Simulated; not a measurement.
# La2Se4V2O2, r2SCAN +U: a self-consistent calculation at fixed positions

Program: an electronic-structure code (development build), plane waves with its own PAW datasets. The cell is a slab in vacuum. It was generated, and needn't be a real material.

## Input

Lengths are in Å, energies in eV and positions fractional. Keys for the starting density, mixing and convergence are left out.

```yaml
crystal:
  lattice:
    - [5.938581, 0.0, 0.0]
    - [1.238371, -3.590467, 0.0]
    - [0.0, 0.0, 20.182022]
  atoms:
    - { symbol: La, position: [0.447427, 0.816701, 0.056591] }
    - { symbol: La, position: [0.505894, 0.228025, 0.225927] }
    - { symbol: Se, position: [0.886991, 0.04872, 0.052144] }
    - { symbol: Se, position: [0.059285, 0.921964, 0.204052] }
    - { symbol: Se, position: [0.267317, 0.29891, 0.356446] }
    - { symbol: Se, position: [0.689789, 0.662346, 0.32105] }
    - { symbol: V, position: [0.019398, 0.475144, 0.141051], spin: 2.0 }
    - { symbol: V, position: [0.019455, 0.942313, 0.332861], spin: 2.0 }
    - { symbol: O, position: [0.30348, 0.374005, 0.107974] }
    - { symbol: O, position: [0.681299, 0.598282, 0.158891] }
kpoints:
  mp_grid: { grid: [3, 5, 1], shift: [0.5, 0.5, 0.0] }
magnetization:
  spin_polarized: true
scf:
  occupations: { method: fermi_dirac }
hamiltonian:
  pseudopotentials: { kind: paw }
  xc: r2scan
  hubbard:
    projectors: all-electron-ortho-atomic
    sites: [{ species: V, l: d, u_eff: 1.91 }]
basis:
  ecutwfc: 500
```

## Result

- Free energy: -41422.8588 eV per cell, -4142.2859 eV per atom (its zero depends on the PAW datasets)
- Energy extrapolated to zero smearing: -41422.8369 eV per cell
- Valence electrons: 124
- k-points at the start of the run: 8
- Spin: collinear
- Total spin moment of the cell: about 4.2 μB

Electrons near each atom are the smooth valence density's integral over a sphere (radii in Å: La 1.40, Se 1.40, V 1.40, O 0.95). The spheres may overlap, only waves up to 11 Å⁻¹ are summed, and the values aren't ionic charges. The spin moments are the program's own, from other spheres that don't overlap.

| Atom | Electrons | Spin moment, μB |
|---|---|---|
| La 1 | 8.26 | 0.02 |
| La 2 | 8.26 | 0.01 |
| Se 3 | 15.17 | -0.01 |
| Se 4 | 15.54 | -0.03 |
| Se 5 | 15.23 | -0.16 |
| Se 6 | 15.20 | -0.10 |
| V 7 | 13.26 | 1.28 |
| V 8 | 12.10 | 2.14 |
| O 9 | 5.89 | -0.01 |
| O 10 | 5.73 | 0.00 |

Long-wave Fourier components of the smooth valence density, as its integral over the cell times exp(-iG·r), in electrons:

| h k l | d, Å | Re | Im |
|---|---|---|---|
| 0 0 1 | 20.182 | 24.0 | -91.2 |
| 0 0 2 | 10.091 | -25.8 | -12.8 |
| 0 0 3 | 6.727 | 18.1 | -16.7 |
| 1 0 0 | 5.614 | 20.0 | -1.77 |
| 1 0 1 | 5.409 | 5.29 | -8.08 |
| 1 0 -1 | 5.409 | 11.1 | 21.4 |
| 0 0 4 | 5.045 | -22.8 | -27.0 |
| 1 0 2 | 4.906 | 0.09 | -7.21 |
| 1 0 -2 | 4.906 | -7.95 | 11.8 |
| 1 0 3 | 4.310 | -9.98 | 0.92 |
| 1 0 -3 | 4.310 | -1.00 | 8.57 |
| 0 0 5 | 4.036 | -4.39 | 19.8 |
| 1 0 4 | 3.753 | 3.52 | 14.9 |
| 1 0 -4 | 3.753 | -15.9 | 8.64 |

This state isn't known to be the ground state.
